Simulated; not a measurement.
# Ni2O8S2, r2SCAN: a self-consistent calculation at fixed positions

Program: an electronic-structure code (development build), plane waves with its own PAW datasets. The cell matches entry 2310652 of the Crystallography Open Database, at 0.961 times its volume per atom.

## Input

Lengths are in Å, energies in eV and positions fractional. Keys for the starting density, mixing and convergence are left out.

```yaml
crystal:
  lattice:
    - [2.54372355, 3.86961787, 0.0]
    - [2.54372355, -3.86961787, 0.0]
    - [0.0, 0.0, -6.25494466]
  atoms:
    - { symbol: Ni, position: [0.0, 0.0, 0.0] }
    - { symbol: Ni, position: [0.0, 0.0, 0.5] }
    - { symbol: O, position: [0.25, 0.75, 0.98] }
    - { symbol: O, position: [0.75, 0.25, 0.48] }
    - { symbol: O, position: [0.75, 0.25, 0.02] }
    - { symbol: O, position: [0.25, 0.75, 0.52] }
    - { symbol: S, position: [0.35, 0.65, 0.75] }
    - { symbol: S, position: [0.65, 0.35, 0.25] }
    - { symbol: O, position: [0.722, 0.778, 0.75] }
    - { symbol: O, position: [0.278, 0.222, 0.25] }
    - { symbol: O, position: [0.778, 0.722, 0.25] }
    - { symbol: O, position: [0.222, 0.278, 0.75] }
kpoints:
  mp_grid: { grid: [4, 4, 3], shift: [0.0, 0.0, 0.0] }
magnetization:
  spin_polarized: false
scf:
  occupations: { method: fermi_dirac, width: 0.0504 }
  lower_state_search: "off"
hamiltonian:
  pseudopotentials: { kind: paw }
  xc: r2scan
basis:
  ecutwfc: 500
```

## Result

- Free energy: -18040.6615 eV per cell, -1503.3885 eV per atom (its zero depends on the PAW datasets)
- Energy extrapolated to zero smearing: -18040.6316 eV per cell
- Valence electrons: 96
- k-points at the start of the run: 14
- Spin: not polarised

Electrons near each atom are the smooth valence density's integral over a sphere (radii in Å: Ni 1.38, O 0.95, S 1.32). The spheres may overlap, only waves up to 11 Å⁻¹ are summed, and the values aren't ionic charges.

| Atom | Electrons |
|---|---|
| Ni 1 | 18.02 |
| Ni 2 | 18.02 |
| O 3 | 5.74 |
| O 4 | 5.74 |
| O 5 | 5.74 |
| O 6 | 5.74 |
| S 7 | 7.89 |
| S 8 | 7.89 |
| O 9 | 5.85 |
| O 10 | 5.85 |
| O 11 | 5.85 |
| O 12 | 5.85 |

Long-wave Fourier components of the smooth valence density, as its integral over the cell times exp(-iG·r), in electrons:

| h k l | d, Å | Re | Im |
|---|---|---|---|
| 0 1 0 | 4.251 | 26.4 | 0.00 |
| 1 0 0 | 4.251 | 26.4 | 0.00 |
| 1 -1 0 | 3.870 | 26.4 | 0.00 |
| 0 1 1 | 3.516 | -6.93 | 0.00 |
| 0 1 -1 | 3.516 | 6.93 | 0.00 |
| 1 0 1 | 3.516 | 6.93 | 0.00 |
| 1 0 -1 | 3.516 | -6.93 | 0.00 |
| 1 -1 1 | 3.291 | -11.2 | 0.00 |
| 1 -1 -1 | 3.291 | 11.2 | 0.00 |
| 0 0 2 | 3.127 | 22.3 | 0.00 |
| 1 1 0 | 2.544 | 27.6 | 0.00 |
| 0 1 2 | 2.519 | 26.6 | 0.00 |
| 0 1 -2 | 2.519 | 26.6 | 0.00 |
| 1 0 2 | 2.519 | 26.6 | 0.00 |

This state isn't known to be the ground state.
